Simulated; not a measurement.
# Sm2Si2Au2, r2SCAN: a self-consistent calculation at fixed positions

Program: an electronic-structure code (development build), plane waves with its own PAW datasets. The cell is a known structure type with other elements put in, then strained and with its atoms displaced. It was generated, and needn't be a real material.

## Input

Lengths are in Å, energies in eV and positions fractional. Keys for the starting density, mixing and convergence are left out.

```yaml
crystal:
  lattice:
    - [2.148573, 3.916791, 0.001898]
    - [-2.221306, 3.958784, 0.079546]
    - [-0.130129, 0.078803, 7.52812]
  atoms:
    - { symbol: Sm, position: [0.003834, 0.011168, 0.006663] }
    - { symbol: Sm, position: [0.991656, 0.008512, 0.497761] }
    - { symbol: Si, position: [0.340663, 0.339925, 0.298694] }
    - { symbol: Si, position: [0.340221, 0.324208, 0.710338] }
    - { symbol: Au, position: [0.668074, 0.678526, 0.21637] }
    - { symbol: Au, position: [0.651516, 0.658852, 0.783999] }
kpoints:
  mp_grid: { grid: [5, 5, 3], shift: [0.5, 0.5, 0.0] }
magnetization:
  spin_polarized: false
scf:
  occupations: { method: fermi_dirac, width: 0.0568 }
  lower_state_search: standard
hamiltonian:
  pseudopotentials: { kind: paw }
  xc: r2scan
basis:
  ecutwfc: 500
```

## Result

- Free energy: -44115.9017 eV per cell, -7352.6503 eV per atom (its zero depends on the PAW datasets)
- Energy extrapolated to zero smearing: -44115.8360 eV per cell
- Valence electrons: 78
- k-points at the start of the run: 38
- Spin: not polarised

Electrons near each atom are the smooth valence density's integral over a sphere (radii in Å: Sm 1.40, Si 1.40, Au 1.40). The spheres may overlap, only waves up to 11 Å⁻¹ are summed, and the values aren't ionic charges.

| Atom | Electrons |
|---|---|
| Sm 1 | 13.70 |
| Sm 2 | 13.73 |
| Si 3 | 3.31 |
| Si 4 | 3.28 |
| Au 5 | 18.00 |
| Au 6 | 17.99 |

Long-wave Fourier components of the smooth valence density, as its integral over the cell times exp(-iG·r), in electrons:

| h k l | d, Å | Re | Im |
|---|---|---|---|
| 0 0 1 | 7.524 | 5.55 | -0.75 |
| 1 1 0 | 3.937 | 6.36 | -22.5 |
| 0 1 0 | 3.849 | 5.67 | 19.9 |
| 1 0 0 | 3.790 | 4.10 | 20.7 |
| 0 0 2 | 3.762 | -7.34 | -0.35 |
| 1 1 1 | 3.518 | -0.85 | -4.77 |
| 0 1 1 | 3.485 | -1.46 | 3.64 |
| 1 1 -1 | 3.459 | -3.66 | -8.46 |
| 1 0 -1 | 3.413 | -3.21 | 6.26 |
| 0 1 -1 | 3.372 | -3.09 | 7.11 |
| 1 0 1 | 3.357 | -1.72 | 2.88 |
| 1 1 2 | 2.748 | 26.0 | 15.7 |
| 0 1 2 | 2.747 | 26.2 | -17.9 |
| 1 0 -2 | 2.697 | 26.2 | -14.0 |

This state isn't known to be the ground state.
